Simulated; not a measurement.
# Mn3O8Cd2, PBE: a self-consistent calculation at fixed positions

Program: an electronic-structure code (development build), plane waves with its own PAW datasets. The cell is strained, with displaced atoms. It was generated, and needn't be a real material.

## Input

Lengths are in Å, energies in eV and positions fractional. Keys for the starting density, mixing and convergence are left out.

```yaml
crystal:
  lattice:
    - [0.010752, 5.857614, 0.013171]
    - [5.443189, -2.918805, -0.008055]
    - [1.662305, -0.007493, -4.700994]
  atoms:
    - { symbol: Mn, position: [0.255974, 0.002476, 0.989401] }
    - { symbol: Mn, position: [0.755042, 0.038144, 0.981181] }
    - { symbol: O, position: [0.097272, 0.181056, 0.116204] }
    - { symbol: O, position: [0.915611, 0.835286, 0.912634] }
    - { symbol: Mn, position: [0.976942, 0.972258, 0.508402] }
    - { symbol: O, position: [0.314315, 0.181267, 0.612524] }
    - { symbol: O, position: [0.14678, 0.826957, 0.38037] }
    - { symbol: O, position: [0.683837, 0.821196, 0.409329] }
    - { symbol: O, position: [0.866798, 0.204196, 0.606409] }
    - { symbol: Cd, position: [0.733896, 0.459954, 0.329299] }
    - { symbol: Cd, position: [0.2807, 0.562743, 0.668446] }
    - { symbol: O, position: [0.608156, 0.20368, 0.066769] }
    - { symbol: O, position: [0.370789, 0.797137, 0.944417] }
kpoints:
  mp_grid: { grid: [4, 4, 4], shift: [0.0, 0.5, 0.5] }
magnetization:
  spin_polarized: false
scf:
  occupations: { method: fermi_dirac }
  lower_state_search: "off"
hamiltonian:
  pseudopotentials: { kind: paw }
  xc: pbe
basis:
  ecutwfc: 420
```

## Result

- Free energy: -32740.6461 eV per cell, -2518.5112 eV per atom (its zero depends on the PAW datasets)
- Energy extrapolated to zero smearing: -32740.3810 eV per cell
- Valence electrons: 133
- k-points at the start of the run: 32
- Spin: not polarised

Electrons near each atom are the smooth valence density's integral over a sphere (radii in Å: Mn 1.40, O 0.95, Cd 1.40). The spheres may overlap, only waves up to 11 Å⁻¹ are summed, and the values aren't ionic charges.

| Atom | Electrons |
|---|---|
| Mn 1 | 16.43 |
| Mn 2 | 15.89 |
| O 3 | 5.67 |
| O 4 | 5.73 |
| Mn 5 | 16.42 |
| O 6 | 5.67 |
| O 7 | 5.70 |
| O 8 | 5.74 |
| O 9 | 5.68 |
| Cd 10 | 18.63 |
| Cd 11 | 18.63 |
| O 12 | 5.69 |
| O 13 | 5.66 |

Long-wave Fourier components of the smooth valence density, as its integral over the cell times exp(-iG·r), in electrons:

| h k l | d, Å | Re | Im |
|---|---|---|---|
| 0 1 0 | 5.136 | 22.7 | 0.55 |
| 1 0 0 | 5.099 | 11.4 | 0.81 |
| 1 -1 0 | 5.078 | 6.02 | -1.53 |
| 0 0 1 | 4.700 | -1.90 | 1.97 |
| 0 1 1 | 4.244 | 20.7 | -2.72 |
| 1 -1 -1 | 3.782 | 12.8 | -0.60 |
| 1 0 1 | 3.774 | 14.4 | -3.33 |
| 1 0 -1 | 3.207 | -33.4 | -1.50 |
| 1 -1 1 | 3.191 | -37.9 | -1.54 |
| 0 1 -1 | 3.004 | 27.5 | -7.21 |
| 1 1 0 | 2.963 | 26.4 | 0.64 |
| 1 -2 0 | 2.950 | 19.6 | -2.87 |
| 2 -1 0 | 2.929 | 16.8 | 0.08 |
| 1 1 1 | 2.910 | -30.8 | 1.30 |

This state isn't known to be the ground state.
